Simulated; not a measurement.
# Al2LuSn2, LDA with spin-orbit coupling: a self-consistent calculation at fixed positions

Program: an electronic-structure code (development build), plane waves with its own PAW datasets. The cell is a known structure type with other elements put in, at an estimated volume, with no exact symmetry. It was generated, and needn't be a real material.

## Input

Lengths are in Å, energies in eV and positions fractional. Keys for the starting density, mixing and convergence are left out.

```yaml
crystal:
  lattice:
    - [4.3394778, 0.01659589, 0.0042934]
    - [-2.15536704, 3.75110456, 0.00454384]
    - [0.00682673, 0.01228553, 6.94666446]
  atoms:
    - { symbol: Al, position: [0.360785, 0.660141, 0.65431] }
    - { symbol: Al, position: [0.726004, 0.377311, 0.357756] }
    - { symbol: Lu, position: [0.015509, 0.003611, 0.992633] }
    - { symbol: Sn, position: [0.324073, 0.689352, 0.263458] }
    - { symbol: Sn, position: [0.650789, 0.323512, 0.79217] }
kpoints:
  mp_grid: { grid: [5, 5, 3], shift: [0.5, 0.5, 0.5] }
magnetization:
  noncollinear: true
  spin_orbit: true
scf:
  occupations: { method: fermi_dirac }
hamiltonian:
  pseudopotentials: { kind: paw_fr }
  xc: lda
basis:
  ecutwfc: 420
```

## Result

- Free energy: -27298.3588 eV per cell, -5459.6718 eV per atom (its zero depends on the PAW datasets)
- Energy extrapolated to zero smearing: -27298.3208 eV per cell
- Valence electrons: 59
- k-points at the start of the run: 38
- Spin: spinor wavefunctions, with every site's spin moment under 0.01 μB

Electrons near each atom are the smooth valence density's integral over a sphere (radii in Å: Al 1.40, Lu 1.40, Sn 1.40). The spheres may overlap, only waves up to 11 Å⁻¹ are summed, and the values aren't ionic charges.

| Atom | Electrons |
|---|---|
| Al 1 | 2.08 |
| Al 2 | 2.17 |
| Lu 3 | 22.98 |
| Sn 4 | 12.65 |
| Sn 5 | 12.65 |

Long-wave Fourier components of the smooth valence density, as its integral over the cell times exp(-iG·r), in electrons:

| h k l | d, Å | Re | Im |
|---|---|---|---|
| 0 0 1 | 6.947 | 22.5 | 0.77 |
| 1 0 0 | 3.771 | 8.33 | -2.46 |
| 0 1 0 | 3.759 | 10.0 | 0.02 |
| 1 -1 0 | 3.746 | 7.31 | -2.64 |
| 0 0 2 | 3.473 | 0.92 | 8.02 |
| 1 0 1 | 3.319 | 3.48 | 0.18 |
| 0 1 1 | 3.311 | 32.9 | -2.81 |
| 1 0 -1 | 3.309 | 31.1 | 1.18 |
| 0 1 -1 | 3.301 | 2.79 | -3.63 |
| 1 -1 -1 | 3.297 | 4.53 | -6.87 |
| 1 -1 1 | 3.297 | 31.0 | -1.12 |
| 1 0 2 | 2.559 | 20.1 | -1.32 |
| 0 1 2 | 2.556 | 23.1 | -2.00 |
| 1 0 -2 | 2.550 | 23.8 | 0.84 |

This state isn't known to be the ground state.
